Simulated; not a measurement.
# LiRhF6, r2SCAN: a self-consistent calculation at fixed positions

Program: an electronic-structure code (development build), plane waves with its own PAW datasets. The cell is disordered. It was generated, and needn't be a real material.

## Input

Lengths are in Å, energies in eV and positions fractional. Keys for the starting density, mixing and convergence are left out.

```yaml
crystal:
  lattice:
    - [5.408867, -0.505514, 0.733858]
    - [0.094458, 3.885475, 0.529775]
    - [-0.43487, 0.05264, 4.829276]
  atoms:
    - { symbol: Li, position: [0.966179, 0.780829, 0.882778] }
    - { symbol: Rh, position: [0.366426, 0.845838, 0.324681] }
    - { symbol: F, position: [0.034126, 0.29144, 0.357612] }
    - { symbol: F, position: [0.441175, 0.415391, 0.974999] }
    - { symbol: F, position: [0.757042, 0.502453, 0.51734] }
    - { symbol: F, position: [0.74729, 0.227589, 0.101187] }
    - { symbol: F, position: [0.549477, 0.069877, 0.754908] }
    - { symbol: F, position: [0.221972, 0.312162, 0.688588] }
kpoints:
  mp_grid: { grid: [4, 5, 4], shift: [0.0, 0.0, 0.0] }
magnetization:
  spin_polarized: false
scf:
  occupations: { method: fermi_dirac }
  lower_state_search: "off"
hamiltonian:
  pseudopotentials: { kind: paw }
  xc: r2scan
basis:
  ecutwfc: 500
```

## Result

- Free energy: -11463.0147 eV per cell, -1432.8768 eV per atom (its zero depends on the PAW datasets)
- Energy extrapolated to zero smearing: -11462.8519 eV per cell
- Valence electrons: 62
- k-points at the start of the run: 42
- Spin: not polarised

Electrons near each atom are the smooth valence density's integral over a sphere (radii in Å: Li 1.40, Rh 1.40, F 0.96). The spheres may overlap, only waves up to 11 Å⁻¹ are summed, and the values aren't ionic charges.

| Atom | Electrons |
|---|---|
| Li 1 | 2.20 |
| Rh 2 | 15.25 |
| F 3 | 6.48 |
| F 4 | 6.49 |
| F 5 | 6.49 |
| F 6 | 6.51 |
| F 7 | 6.51 |
| F 8 | 6.53 |

Long-wave Fourier components of the smooth valence density, as the integral over the cell of the density times exp(-iG·r), in electrons:

| h k l | d, Å | Re | Im |
|---|---|---|---|
| 1 0 0 | 5.468 | -11.9 | -5.13 |
| 0 0 1 | 4.793 | -5.74 | -5.49 |
| 0 1 0 | 3.876 | -1.29 | -10.6 |
| 1 0 1 | 3.700 | -7.39 | 2.70 |
| 1 0 -1 | 3.515 | -2.36 | 5.51 |
| 0 1 1 | 3.254 | 7.80 | -7.98 |
| 1 -1 0 | 3.250 | -11.7 | 1.91 |
| 1 1 0 | 3.081 | -0.94 | -9.05 |
| 0 1 -1 | 2.820 | -5.60 | -1.82 |
| 1 -1 -1 | 2.812 | -1.00 | -13.3 |
| 1 1 1 | 2.781 | -7.63 | 6.51 |
| 2 0 0 | 2.734 | -2.10 | 7.27 |
| 1 -1 1 | 2.582 | 9.07 | 10.4 |
| 1 1 -1 | 2.436 | 24.4 | 26.4 |

This state isn't known to be the ground state.
